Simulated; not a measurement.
# YbTm2Si2, PBE +U: a self-consistent calculation at fixed positions

Program: an electronic-structure code (development build), plane waves with its own PAW datasets. The cell is a known structure type with other elements put in, at an estimated volume. It was generated, and needn't be a real material.

## Input

Lengths are in Å, energies in eV and positions fractional. Keys for the starting density, mixing and convergence are left out.

```yaml
crystal:
  lattice:
    - [0.0, 4.326409, 0.0]
    - [4.326409, 0.0, 0.0]
    - [2.16320501, 2.16320501, -5.69016815]
  atoms:
    - { symbol: Yb, position: [0.0, 0.0, 0.0], spin: 1.0 }
    - { symbol: Tm, position: [0.75, 0.25, 0.5], spin: 2.0 }
    - { symbol: Tm, position: [0.25, 0.75, 0.5], spin: 2.0 }
    - { symbol: Si, position: [0.375, 0.375, 0.25] }
    - { symbol: Si, position: [0.625, 0.625, 0.75] }
kpoints:
  mp_grid: { grid: [5, 5, 3], shift: [0.0, 0.0, 0.0] }
magnetization:
  spin_polarized: true
scf:
  occupations: { method: fermi_dirac }
hamiltonian:
  pseudopotentials: { kind: paw }
  xc: pbe
  hubbard:
    projectors: atomic
    sites:
      - { species: Tm, l: f, u_eff: 7.16 }
      - { species: Yb, l: f, u_eff: 2.61 }
basis:
  ecutwfc: 420
```

## Result

- Free energy: -40887.0317 eV per cell, -8177.4063 eV per atom (its zero depends on the PAW datasets)
- Energy extrapolated to zero smearing: -40886.9645 eV per cell
- Valence electrons: 78
- k-points at the start of the run: 24
- Spin: collinear
- Total spin moment of the cell: about 4.4 μB

Electrons near each atom are the smooth valence density's integral over a sphere (radii in Å: Yb 1.40, Tm 1.40, Si 1.40). The spheres may overlap, only waves up to 11 Å⁻¹ are summed, and the values aren't ionic charges. The spin moments are the program's own, from other spheres that don't overlap.

| Atom | Electrons | Spin moment, μB |
|---|---|---|
| Yb 1 | 22.02 | 0.02 |
| Tm 2 | 21.23 | 2.06 |
| Tm 3 | 21.23 | 2.06 |
| Si 4 | 3.66 | 0.01 |
| Si 5 | 3.66 | 0.01 |

Long-wave Fourier components of the smooth valence density, as its integral over the cell times exp(-iG·r), in electrons:

| h k l | d, Å | Re | Im |
|---|---|---|---|
| 0 0 1 | 5.690 | -19.3 | 0.00 |
| 0 1 0 | 4.044 | 16.1 | 0.00 |
| 0 1 1 | 4.044 | 16.1 | 0.00 |
| 1 0 0 | 4.044 | 16.1 | 0.00 |
| 1 0 1 | 4.044 | 16.1 | 0.00 |
| 1 1 1 | 3.059 | -12.5 | 0.00 |
| 1 -1 0 | 3.059 | -12.5 | 0.00 |
| 0 1 2 | 2.852 | 17.5 | 0.00 |
| 0 1 -1 | 2.852 | 17.5 | 0.00 |
| 1 0 2 | 2.852 | 17.5 | 0.00 |
| 1 0 -1 | 2.852 | 17.5 | 0.00 |
| 0 0 2 | 2.845 | 44.1 | 0.00 |
| 1 -1 1 | 2.695 | 44.3 | 0.00 |
| 1 -1 -1 | 2.695 | 44.3 | 0.00 |

This state isn't known to be the ground state. An open f shell has many self-consistent states, and a run often ends in a higher one.
